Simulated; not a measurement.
# Ba3MgNb2O9, PBE: a self-consistent calculation at fixed positions

Program: an electronic-structure code (development build), plane waves with its own PAW datasets. The cell is strained, with displaced atoms. It was generated, and needn't be a real material.

## Input

Lengths are in Å, energies in eV and positions fractional. Keys for the starting density, mixing and convergence are left out.

```yaml
crystal:
  lattice:
    - [5.779645, 0.049589, 0.038389]
    - [-2.846877, 4.949783, -0.042763]
    - [0.047111, -0.033398, 6.996574]
  atoms:
    - { symbol: Ba, position: [0.352847, 0.70041, 0.637786] }
    - { symbol: Ba, position: [0.669386, 0.3559, 0.324511] }
    - { symbol: Ba, position: [0.970964, 0.984006, 0.998491] }
    - { symbol: Mg, position: [0.010063, 0.032377, 0.512568] }
    - { symbol: Nb, position: [0.331502, 0.682467, 0.21126] }
    - { symbol: Nb, position: [0.697485, 0.336062, 0.831583] }
    - { symbol: O, position: [0.505616, 0.997084, 0.95604] }
    - { symbol: O, position: [0.989507, 0.452397, 0.002717] }
    - { symbol: O, position: [0.533971, 0.513165, 0.992473] }
    - { symbol: O, position: [0.172785, 0.320329, 0.309181] }
    - { symbol: O, position: [0.650736, 0.812288, 0.332878] }
    - { symbol: O, position: [0.098621, 0.782215, 0.325773] }
    - { symbol: O, position: [0.354769, 0.208005, 0.674066] }
    - { symbol: O, position: [0.864867, 0.647943, 0.682067] }
    - { symbol: O, position: [0.87283, 0.191256, 0.698379] }
kpoints:
  mp_grid: { grid: [4, 4, 3], shift: [0.5, 0.5, 0.0] }
magnetization:
  spin_polarized: false
scf:
  occupations: { method: fermi_dirac }
  lower_state_search: "off"
hamiltonian:
  pseudopotentials: { kind: paw }
  xc: pbe
basis:
  ecutwfc: 420
```

## Result

- Free energy: -34001.5185 eV per cell, -2266.7679 eV per atom (its zero depends on the PAW datasets)
- Energy extrapolated to zero smearing: -34001.5184 eV per cell
- Valence electrons: 120
- k-points at the start of the run: 24
- Spin: not polarised

Electrons near each atom are the smooth valence density's integral over a sphere (radii in Å: Ba 1.40, Mg 1.40, Nb 1.40, O 0.95). The spheres may overlap, only waves up to 11 Å⁻¹ are summed, and the values aren't ionic charges.

| Atom | Electrons |
|---|---|
| Ba 1 | 7.46 |
| Ba 2 | 7.47 |
| Ba 3 | 7.47 |
| Mg 4 | 9.64 |
| Nb 5 | 12.07 |
| Nb 6 | 12.69 |
| O 7 | 5.74 |
| O 8 | 5.76 |
| O 9 | 5.69 |
| O 10 | 5.73 |
| O 11 | 5.79 |
| O 12 | 5.77 |
| O 13 | 5.69 |
| O 14 | 5.76 |
| O 15 | 5.85 |

Long-wave Fourier components of the smooth valence density, as its integral over the cell times exp(-iG·r), in electrons:

| h k l | d, Å | Re | Im |
|---|---|---|---|
| 0 0 1 | 6.996 | 0.98 | 1.01 |
| 1 0 0 | 5.035 | 2.40 | 3.72 |
| 0 1 0 | 4.974 | -4.64 | -1.24 |
| 1 -1 0 | 4.960 | -2.55 | 1.44 |
| 1 0 1 | 4.100 | -22.9 | 6.93 |
| 1 -1 1 | 4.078 | 0.91 | -3.52 |
| 1 0 -1 | 4.073 | 4.71 | 5.30 |
| 0 1 -1 | 4.072 | -24.8 | -5.72 |
| 0 1 1 | 4.035 | 7.39 | 0.00 |
| 1 -1 -1 | 4.015 | -23.2 | 1.44 |
| 0 0 2 | 3.498 | -7.11 | 4.64 |
| 1 1 0 | 2.898 | 14.5 | -5.11 |
| 2 -1 0 | 2.889 | 15.9 | -2.03 |
| 1 0 2 | 2.882 | -3.19 | -1.50 |

This state isn't known to be the ground state.
